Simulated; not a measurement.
# Rh2Li2O6, r2SCAN +U: a self-consistent calculation at fixed positions

Program: an electronic-structure code (development build), plane waves with its own PAW datasets. The cell is a known structure type with other elements put in, at an estimated volume. It was generated, and needn't be a real material.

## Input

Lengths are in Å, energies in eV and positions fractional. Keys for the starting density, mixing and convergence are left out.

```yaml
crystal:
  lattice:
    - [2.293422, 3.972323, 0.0]
    - [-2.293422, 3.972323, 0.0]
    - [0.0, -2.648216, 4.518795]
  atoms:
    - { symbol: Rh, position: [0.3386, 0.3386, 0.0158] }
    - { symbol: Rh, position: [0.6614, 0.6614, 0.9842] }
    - { symbol: Li, position: [0.139, 0.139, 0.417] }
    - { symbol: Li, position: [0.861, 0.861, 0.583] }
    - { symbol: O, position: [0.2987, 0.5477, 0.7821] }
    - { symbol: O, position: [0.9357, 0.2987, 0.7821] }
    - { symbol: O, position: [0.5477, 0.9357, 0.7821] }
    - { symbol: O, position: [0.7013, 0.4523, 0.2179] }
    - { symbol: O, position: [0.0643, 0.7013, 0.2179] }
    - { symbol: O, position: [0.4523, 0.0643, 0.2179] }
kpoints:
  mp_grid: { grid: [5, 5, 4], shift: [0.5, 0.5, 0.0] }
magnetization:
  spin_polarized: false
scf:
  occupations: { method: fermi_dirac }
  lower_state_search: "off"
hamiltonian:
  pseudopotentials: { kind: paw }
  xc: r2scan
  hubbard:
    projectors: all-electron-ortho-atomic
    sites: [{ species: Rh, l: d, u: 3.5, j: 0.86 }]
basis:
  ecutwfc: 500
```

## Result

- Free energy: -16635.8713 eV per cell, -1663.5871 eV per atom (its zero depends on the PAW datasets)
- Energy extrapolated to zero smearing: -16635.7737 eV per cell
- Valence electrons: 76
- k-points at the start of the run: 51
- Spin: not polarised

Electrons near each atom are the smooth valence density's integral over a sphere (radii in Å: Rh 1.40, Li 1.40, O 0.95). The spheres may overlap, only waves up to 11 Å⁻¹ are summed, and the values aren't ionic charges.

| Atom | Electrons |
|---|---|
| Rh 1 | 19.90 |
| Rh 2 | 19.90 |
| Li 3 | 3.72 |
| Li 4 | 3.72 |
| O 5 | 6.05 |
| O 6 | 6.05 |
| O 7 | 6.05 |
| O 8 | 6.05 |
| O 9 | 6.05 |
| O 10 | 6.05 |

Eigenvalues of the Hubbard occupation matrices (for one spin):

- Rh 1 4d: 0.49 0.49 0.82 0.82 0.92
- Rh 2 4d: 0.49 0.49 0.82 0.82 0.92

Long-wave Fourier components of the smooth valence density, as its integral over the cell times exp(-iG·r), in electrons:

| h k l | d, Å | Re | Im |
|---|---|---|---|
| 0 0 1 | 4.519 | 28.9 | 0.00 |
| 0 1 0 | 3.812 | -13.7 | 0.00 |
| 1 0 0 | 3.812 | -13.7 | 0.00 |
| 1 1 -1 | 3.812 | -13.7 | 0.00 |
| 0 1 -1 | 3.427 | -14.0 | 0.00 |
| 1 0 -1 | 3.427 | -14.0 | 0.00 |
| 1 1 0 | 3.427 | -14.0 | 0.00 |
| 1 1 -2 | 2.578 | -12.8 | 0.00 |
| 0 1 1 | 2.578 | -12.8 | 0.00 |
| 1 0 1 | 2.578 | -12.8 | 0.00 |
| 1 2 -1 | 2.293 | 9.15 | 0.00 |
| 2 1 -1 | 2.293 | 9.15 | 0.00 |
| 1 -1 0 | 2.293 | 9.15 | 0.00 |
| 0 0 2 | 2.259 | -2.39 | 0.00 |

This state isn't known to be the ground state.
